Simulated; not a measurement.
# Cu3SbSe4, r2SCAN: a self-consistent calculation at fixed positions

Program: an electronic-structure code (development build), plane waves with its own PAW datasets. The cell matches entry 8104120 of the Crystallography Open Database, at 1.012 times its volume per atom.

## Input

Lengths are in Å, energies in eV and positions fractional. Keys for the starting density, mixing and convergence are left out.

```yaml
crystal:
  lattice:
    - [0.0, 5.684274, 0.0]
    - [5.684274, 0.0, 0.0]
    - [2.842137, 2.842137, -5.663288]
  atoms:
    - { symbol: Cu, position: [0.5, 0.5, 0.0] }
    - { symbol: Sb, position: [0.0, 0.0, 0.0] }
    - { symbol: Se, position: [0.61081, 0.61081, 0.26258] }
    - { symbol: Se, position: [0.38919, 0.87339, 0.73742] }
    - { symbol: Se, position: [0.12661, 0.12661, 0.26258] }
    - { symbol: Se, position: [0.87339, 0.38919, 0.73742] }
    - { symbol: Cu, position: [0.75, 0.25, 0.5] }
    - { symbol: Cu, position: [0.25, 0.75, 0.5] }
kpoints:
  mp_grid: { grid: [4, 4, 3], shift: [0.5, 0.5, 0.5] }
magnetization:
  spin_polarized: false
scf:
  occupations: { method: fermi_dirac, width: 0.0831 }
  lower_state_search: "off"
hamiltonian:
  pseudopotentials: { kind: paw }
  xc: r2scan
basis:
  ecutwfc: 500
```

## Result

- Free energy: -48307.1552 eV per cell, -6038.3944 eV per atom (its zero depends on the PAW datasets)
- Energy extrapolated to zero smearing: -48307.1383 eV per cell
- Valence electrons: 136
- k-points at the start of the run: 16
- Spin: not polarised

Electrons near each atom are the smooth valence density's integral over a sphere (radii in Å: Cu 1.40, Sb 1.40, Se 1.40). The spheres may overlap, only waves up to 11 Å⁻¹ are summed, and the values aren't ionic charges.

| Atom | Electrons |
|---|---|
| Cu 1 | 18.46 |
| Sb 2 | 13.02 |
| Se 3 | 15.12 |
| Se 4 | 15.12 |
| Se 5 | 15.12 |
| Se 6 | 15.12 |
| Cu 7 | 18.53 |
| Cu 8 | 18.53 |

Long-wave Fourier components of the smooth valence density, as its integral over the cell times exp(-iG·r), in electrons:

| h k l | d, Å | Re | Im |
|---|---|---|---|
| 0 0 1 | 5.663 | -9.48 | 0.00 |
| 0 1 0 | 5.080 | -7.05 | 0.00 |
| 0 1 1 | 5.080 | -7.05 | 0.00 |
| 1 0 0 | 5.080 | -7.05 | 0.00 |
| 1 0 1 | 5.080 | -7.05 | 0.00 |
| 1 1 1 | 4.019 | -5.52 | 0.00 |
| 1 -1 0 | 4.019 | -5.51 | 0.00 |
| 1 1 0 | 3.278 | 54.8 | -45.7 |
| 1 1 2 | 3.278 | 54.8 | 45.7 |
| 1 -1 1 | 3.278 | 54.8 | -45.7 |
| 1 -1 -1 | 3.278 | 54.8 | 45.7 |
| 0 1 2 | 3.145 | -4.14 | 0.00 |
| 0 1 -1 | 3.145 | -4.14 | 0.00 |
| 1 0 2 | 3.145 | -4.14 | 0.00 |

This state isn't known to be the ground state.
